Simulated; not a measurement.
# ZrCo3B2, RPBE: a self-consistent calculation at fixed positions

Program: an electronic-structure code (development build), plane waves with its own PAW datasets. The cell is strained, with displaced atoms. It was generated, and needn't be a real material.

## Input

Lengths are in Å, energies in eV and positions fractional. Keys for the starting density, mixing and convergence are left out.

```yaml
crystal:
  lattice:
    - [2.43449, 4.360412, 0.033278]
    - [-2.356543, 4.315409, 0.134141]
    - [-0.063115, 0.060484, 3.044461]
  atoms:
    - { symbol: Zr, position: [0.989391, 0.046181, 0.967505] }
    - { symbol: Co, position: [0.520653, 0.549097, 0.474492] }
    - { symbol: Co, position: [0.540191, 0.946975, 0.480594] }
    - { symbol: Co, position: [0.035855, 0.476546, 0.518215] }
    - { symbol: B, position: [0.350633, 0.328856, 0.938596] }
    - { symbol: B, position: [0.661183, 0.664607, 0.025404] }
kpoints:
  mp_grid: { grid: [4, 4, 6], shift: [0.0, 0.5, 0.5] }
magnetization:
  spin_polarized: false
scf:
  occupations: { method: methfessel_paxton, width: 0.0131 }
  lower_state_search: "off"
hamiltonian:
  pseudopotentials: { kind: paw }
  xc: rpbe
basis:
  ecutwfc: 420
```

## Result

- Free energy: -19898.3859 eV per cell, -3316.3976 eV per atom (its zero depends on the PAW datasets)
- Energy extrapolated to zero smearing: -19898.3858 eV per cell
- Valence electrons: 69
- k-points at the start of the run: 48
- Spin: not polarised

Electrons near each atom are the smooth valence density's integral over a sphere (radii in Å: Zr 1.40, Co 1.39, B 1.15). The spheres may overlap, only waves up to 11 Å⁻¹ are summed, and the values aren't ionic charges.

| Atom | Electrons |
|---|---|
| Zr 1 | 10.08 |
| Co 2 | 17.97 |
| Co 3 | 17.90 |
| Co 4 | 17.54 |
| B 5 | 3.03 |
| B 6 | 3.65 |

Long-wave Fourier components of the smooth valence density, as its integral over the cell times exp(-iG·r), in electrons:

| h k l | d, Å | Re | Im |
|---|---|---|---|
| 1 1 0 | 4.335 | -9.66 | -8.10 |
| 1 0 0 | 4.226 | -8.41 | 2.90 |
| 0 1 0 | 4.156 | -8.64 | 4.64 |
| 0 0 1 | 3.041 | -29.3 | -0.60 |
| 1 1 1 | 2.537 | 14.8 | 3.00 |
| 0 1 1 | 2.522 | 16.7 | -6.80 |
| 2 1 0 | 2.496 | -2.74 | 6.84 |
| 1 0 -1 | 2.490 | 13.1 | -6.57 |
| 1 2 0 | 2.453 | -1.55 | 1.69 |
| 1 0 1 | 2.447 | 15.5 | 3.86 |
| 1 1 -1 | 2.444 | 16.9 | 4.47 |
| 1 -1 0 | 2.394 | -2.80 | 13.6 |
| 0 1 -1 | 2.391 | 12.1 | -6.32 |
| 2 2 0 | 2.167 | 29.1 | -9.36 |

This state isn't known to be the ground state.
